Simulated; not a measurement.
# O4C4H2Li2, r2SCAN: a self-consistent calculation at fixed positions

Program: an electronic-structure code (development build), plane waves with its own PAW datasets. The cell is strained, with displaced atoms. It was generated, and needn't be a real material.

## Input

Lengths are in Å, energies in eV and positions fractional. Keys for the starting density, mixing and convergence are left out.

```yaml
crystal:
  lattice:
    - [3.375352, 0.046537, -0.031309]
    - [1.045483, 4.830607, -0.002783]
    - [0.400392, 1.665107, 7.021885]
  atoms:
    - { symbol: O, position: [0.922604, 0.805181, 0.720816] }
    - { symbol: O, position: [0.06319, 0.172329, 0.288205] }
    - { symbol: O, position: [0.645153, 0.291357, 0.647101] }
    - { symbol: O, position: [0.386289, 0.691399, 0.364905] }
    - { symbol: C, position: [0.794882, 0.07049, 0.75599] }
    - { symbol: C, position: [0.258199, 0.9404, 0.23474] }
    - { symbol: C, position: [0.886179, 0.117311, 0.934703] }
    - { symbol: C, position: [0.111207, 0.904718, 0.064307] }
    - { symbol: H, position: [0.854221, 0.339514, 0.944807] }
    - { symbol: H, position: [0.15317, 0.721608, 0.051945] }
    - { symbol: Li, position: [0.470037, 0.670988, 0.620984] }
    - { symbol: Li, position: [0.523666, 0.350027, 0.373466] }
kpoints:
  mp_grid: { grid: [6, 4, 3], shift: [0.0, 0.0, 0.5] }
magnetization:
  spin_polarized: false
scf:
  occupations: { method: fermi_dirac, width: 0.0179 }
  lower_state_search: "off"
hamiltonian:
  pseudopotentials: { kind: paw }
  xc: r2scan
basis:
  ecutwfc: 500
```

## Result

- Free energy: -3723.3397 eV per cell, -310.2783 eV per atom (its zero depends on the PAW datasets)
- Energy extrapolated to zero smearing: -3723.3397 eV per cell
- Valence electrons: 48
- k-points at the start of the run: 38
- Spin: not polarised

Electrons near each atom are the smooth valence density's integral over a sphere (radii in Å: O 0.95, C 1.06, H 0.66, Li 1.40). The spheres may overlap, only waves up to 11 Å⁻¹ are summed, and the values aren't ionic charges.

| Atom | Electrons |
|---|---|
| O 1 | 5.86 |
| O 2 | 5.90 |
| O 3 | 6.11 |
| O 4 | 5.91 |
| C 5 | 5.61 |
| C 6 | 5.16 |
| C 7 | 4.75 |
| C 8 | 4.97 |
| H 9 | 0.86 |
| H 10 | 1.15 |
| Li 11 | 3.94 |
| Li 12 | 4.24 |

Long-wave Fourier components of the smooth valence density, as its integral over the cell times exp(-iG·r), in electrons:

| h k l | d, Å | Re | Im |
|---|---|---|---|
| 0 0 1 | 7.023 | -4.65 | 0.34 |
| 0 1 0 | 4.685 | 8.37 | -0.04 |
| 0 1 1 | 4.395 | 7.06 | -0.64 |
| 0 1 -1 | 3.538 | 6.75 | 0.02 |
| 0 0 2 | 3.511 | -10.7 | 0.44 |
| 1 0 0 | 3.289 | 3.57 | 0.86 |
| 0 1 2 | 3.186 | -3.04 | -0.42 |
| 1 1 0 | 3.022 | 18.1 | -1.35 |
| 1 0 -1 | 2.983 | 22.8 | -1.24 |
| 1 0 1 | 2.974 | -5.02 | 0.67 |
| 1 1 1 | 2.936 | -14.6 | 0.03 |
| 1 1 -1 | 2.640 | 9.77 | 0.36 |
| 0 1 -2 | 2.542 | -4.59 | 1.11 |
| 1 1 2 | 2.476 | 4.16 | -0.07 |

This state isn't known to be the ground state.
